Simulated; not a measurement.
# Ir2NdAg3, r2SCAN: a self-consistent calculation at fixed positions

Program: an electronic-structure code (development build), plane waves with its own PAW datasets. The cell is a known structure type with other elements put in, at an estimated volume. It was generated, and needn't be a real material.

## Input

Lengths are in Å, energies in eV and positions fractional. Keys for the starting density, mixing and convergence are left out.

```yaml
crystal:
  lattice:
    - [2.75312557, 4.76855309, 0.0]
    - [-2.75312557, 4.76855309, 0.0]
    - [0.0, 0.0, 4.4732737]
  atoms:
    - { symbol: Ir, position: [0.3333, 0.3334, 0.0] }
    - { symbol: Ir, position: [0.6666, 0.6667, 0.0] }
    - { symbol: Nd, position: [0.0, 0.0, 0.0] }
    - { symbol: Ag, position: [0.5, 0.5, 0.5] }
    - { symbol: Ag, position: [0.5, 0.0, 0.5] }
    - { symbol: Ag, position: [0.0, 0.5, 0.5] }
kpoints:
  mp_grid: { grid: [4, 4, 4], shift: [0.0, 0.0, 0.5] }
magnetization:
  spin_polarized: false
scf:
  occupations: { method: fermi_dirac, width: 0.0281 }
  lower_state_search: standard
hamiltonian:
  pseudopotentials: { kind: paw }
  xc: r2scan
basis:
  ecutwfc: 500
```

## Result

- Free energy: -54051.1447 eV per cell, -9008.5241 eV per atom (its zero depends on the PAW datasets)
- Energy extrapolated to zero smearing: -54051.1090 eV per cell
- Valence electrons: 105
- k-points at the start of the run: 32 (the crystal's symmetry wasn't imposed)
- Spin: not polarised

Electrons near each atom are the smooth valence density's integral over a sphere (radii in Å: Ir 1.40, Nd 1.40, Ag 1.40). The spheres may overlap, only waves up to 11 Å⁻¹ are summed, and the values aren't ionic charges.

| Atom | Electrons |
|---|---|
| Ir 1 | 15.87 |
| Ir 2 | 15.87 |
| Nd 3 | 11.42 |
| Ag 4 | 18.28 |
| Ag 5 | 18.28 |
| Ag 6 | 18.28 |

Long-wave Fourier components of the smooth valence density, as its integral over the cell times exp(-iG·r), in electrons:

| h k l | d, Å | Re | Im |
|---|---|---|---|
| 0 1 0 | 4.769 | -19.8 | 0.00 |
| 1 0 0 | 4.769 | -19.8 | 0.00 |
| 1 1 0 | 4.769 | -19.8 | 0.00 |
| 0 0 1 | 4.473 | -10.6 | 0.00 |
| 0 1 1 | 3.263 | 9.85 | 0.00 |
| 0 1 -1 | 3.263 | 9.85 | 0.00 |
| 1 0 1 | 3.263 | 9.85 | 0.00 |
| 1 0 -1 | 3.263 | 9.85 | 0.00 |
| 1 1 1 | 3.263 | 9.86 | 0.00 |
| 1 1 -1 | 3.263 | 9.85 | 0.00 |
| 1 -1 0 | 2.753 | 12.0 | 0.01 |
| 1 2 0 | 2.753 | 12.0 | -0.01 |
| 2 1 0 | 2.753 | 12.0 | 0.01 |
| 0 2 0 | 2.384 | 27.9 | 0.00 |

This state isn't known to be the ground state.
